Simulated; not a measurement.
# MgS2O8, a composed functional: a self-consistent calculation at fixed positions

Program: an electronic-structure code (development build), plane waves with its own PAW datasets. The cell is a crystal's, with a point defect. It was generated, and needn't be a real material.

## Input

Lengths are in Å, energies in eV and positions fractional. Keys for the starting density, mixing and convergence are left out.

```yaml
crystal:
  lattice:
    - [2.599566, 3.941719, 0.0891]
    - [2.693834, -4.003609, -0.034257]
    - [-0.068855, -0.101681, -6.47711]
  atoms:
    - { symbol: Mg, position: [0.974393, 0.028177, 0.98222] }
    - { symbol: S, position: [0.370352, 0.612204, 0.735911] }
    - { symbol: S, position: [0.634106, 0.344129, 0.259445] }
    - { symbol: O, position: [0.264371, 0.813631, 0.933301] }
    - { symbol: O, position: [0.746951, 0.242271, 0.425547] }
    - { symbol: O, position: [0.757449, 0.248377, 0.039345] }
    - { symbol: O, position: [0.269751, 0.77213, 0.558624] }
    - { symbol: O, position: [0.716147, 0.774144, 0.758646] }
    - { symbol: O, position: [0.272401, 0.239063, 0.234784] }
    - { symbol: O, position: [0.791685, 0.735059, 0.239106] }
    - { symbol: O, position: [0.209846, 0.294683, 0.737143] }
kpoints:
  mp_grid: { grid: [4, 4, 3], shift: [0.5, 0.0, 0.5] }
magnetization:
  spin_polarized: false
scf:
  occupations: { method: fermi_dirac }
  lower_state_search: "off"
hamiltonian:
  pseudopotentials: { kind: paw }
  xc:
    exchange: { pbe: { weight: 1.0, kappa: 0.576, mu: 0.1379 } }
    correlation: pbesol
basis:
  ecutwfc: 420
```

## Result

- Free energy: -8170.1588 eV per cell, -742.7417 eV per atom (its zero depends on the PAW datasets)
- Energy extrapolated to zero smearing: -8169.9962 eV per cell
- Valence electrons: 70
- k-points at the start of the run: 24
- Spin: not polarised

Electrons near each atom are the smooth valence density's integral over a sphere (radii in Å: Mg 1.40, S 1.32, O 0.95). The spheres may overlap, only waves up to 11 Å⁻¹ are summed, and the values aren't ionic charges.

| Atom | Electrons |
|---|---|
| Mg 1 | 10.09 |
| S 2 | 8.88 |
| S 3 | 8.58 |
| O 4 | 5.47 |
| O 5 | 6.01 |
| O 6 | 5.68 |
| O 7 | 5.68 |
| O 8 | 5.83 |
| O 9 | 5.71 |
| O 10 | 5.51 |
| O 11 | 5.93 |

Long-wave Fourier components of the smooth valence density, as its integral over the cell times exp(-iG·r), in electrons:

| h k l | d, Å | Re | Im |
|---|---|---|---|
| 0 0 1 | 6.474 | 9.22 | 1.35 |
| 0 1 0 | 4.453 | 5.50 | -2.42 |
| 1 0 0 | 4.355 | 3.02 | 1.43 |
| 1 -1 0 | 3.970 | 5.47 | 3.08 |
| 1 0 -1 | 3.674 | -3.06 | 2.31 |
| 0 1 -1 | 3.670 | 20.2 | -2.31 |
| 0 1 1 | 3.668 | -2.58 | -1.01 |
| 1 0 1 | 3.556 | 18.9 | 2.20 |
| 1 -1 -1 | 3.433 | 19.2 | 0.11 |
| 1 -1 1 | 3.338 | -3.73 | 1.76 |
| 0 0 2 | 3.237 | -2.76 | 1.60 |
| 1 1 0 | 2.646 | 9.46 | -1.58 |
| 1 0 -2 | 2.643 | 10.8 | 0.34 |
| 0 1 -2 | 2.619 | 10.2 | -4.24 |

This state isn't known to be the ground state.
